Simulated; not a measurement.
# IAs3O6K, a composed functional: a self-consistent calculation at fixed positions

Program: an electronic-structure code (development build), plane waves with its own PAW datasets. The cell is a crystal's, with a point defect. It was generated, and needn't be a real material.

## Input

Lengths are in Å, energies in eV and positions fractional. Keys for the starting density, mixing and convergence are left out.

```yaml
crystal:
  lattice:
    - [2.53406, 4.390661, -0.002163]
    - [-2.667558, 4.467736, 0.062864]
    - [-0.112902, 0.060847, 8.933544]
  atoms:
    - { symbol: I, position: [0.019733, 0.00695, 0.014408] }
    - { symbol: As, position: [0.349306, 0.309767, 0.225629] }
    - { symbol: As, position: [0.656606, 0.667754, 0.202561] }
    - { symbol: As, position: [0.640791, 0.7003, 0.796511] }
    - { symbol: O, position: [0.452802, 0.540377, 0.319938] }
    - { symbol: O, position: [0.482987, 0.013184, 0.320214] }
    - { symbol: O, position: [0.021969, 0.438329, 0.331301] }
    - { symbol: O, position: [0.960948, 0.530443, 0.667561] }
    - { symbol: O, position: [0.47677, 0.014483, 0.664154] }
    - { symbol: O, position: [0.520882, 0.511424, 0.682049] }
    - { symbol: K, position: [0.00595, 0.012559, 0.498877] }
kpoints:
  mp_grid: { grid: [4, 4, 2], shift: [0.0, 0.5, 0.5] }
magnetization:
  spin_polarized: false
scf:
  occupations: { method: fermi_dirac }
  lower_state_search: "off"
hamiltonian:
  pseudopotentials: { kind: paw }
  xc: { exchange: { slater: 0.63, pbe: 0.37 }, correlation: pbesol }
basis:
  ecutwfc: 420
```

## Result

- Free energy: -26577.4296 eV per cell, -2416.1300 eV per atom (its zero depends on the PAW datasets)
- Energy extrapolated to zero smearing: -26577.2904 eV per cell
- Valence electrons: 107
- k-points at the start of the run: 16
- Spin: not polarised

Electrons near each atom are the smooth valence density's integral over a sphere (radii in Å: I 1.40, As 1.40, O 0.95, K 1.40). The spheres may overlap, only waves up to 11 Å⁻¹ are summed, and the values aren't ionic charges.

| Atom | Electrons |
|---|---|
| I 1 | 14.99 |
| As 2 | 16.25 |
| As 3 | 14.51 |
| As 4 | 15.09 |
| O 5 | 5.77 |
| O 6 | 5.92 |
| O 7 | 5.70 |
| O 8 | 5.37 |
| O 9 | 5.41 |
| O 10 | 5.47 |
| K 11 | 7.81 |

Long-wave Fourier components of the smooth valence density, as its integral over the cell times exp(-iG·r), in electrons:

| h k l | d, Å | Re | Im |
|---|---|---|---|
| 0 0 1 | 8.931 | 1.74 | -15.5 |
| 0 1 0 | 4.542 | -4.24 | 9.39 |
| 0 0 2 | 4.465 | -29.7 | -6.61 |
| 1 1 0 | 4.427 | -9.42 | -16.4 |
| 1 0 0 | 4.426 | -12.0 | 5.95 |
| 0 1 1 | 4.096 | -6.34 | 9.12 |
| 0 1 -1 | 4.003 | 20.1 | 0.16 |
| 1 0 -1 | 3.989 | 17.1 | -1.08 |
| 1 1 1 | 3.988 | 16.2 | -0.32 |
| 1 1 -1 | 3.946 | -2.10 | -8.35 |
| 1 0 1 | 3.943 | -7.31 | 7.79 |
| 0 1 2 | 3.231 | 29.6 | -7.07 |
| 1 0 -2 | 3.167 | 37.0 | -6.44 |
| 1 1 2 | 3.165 | 34.7 | 5.57 |

This state isn't known to be the ground state.
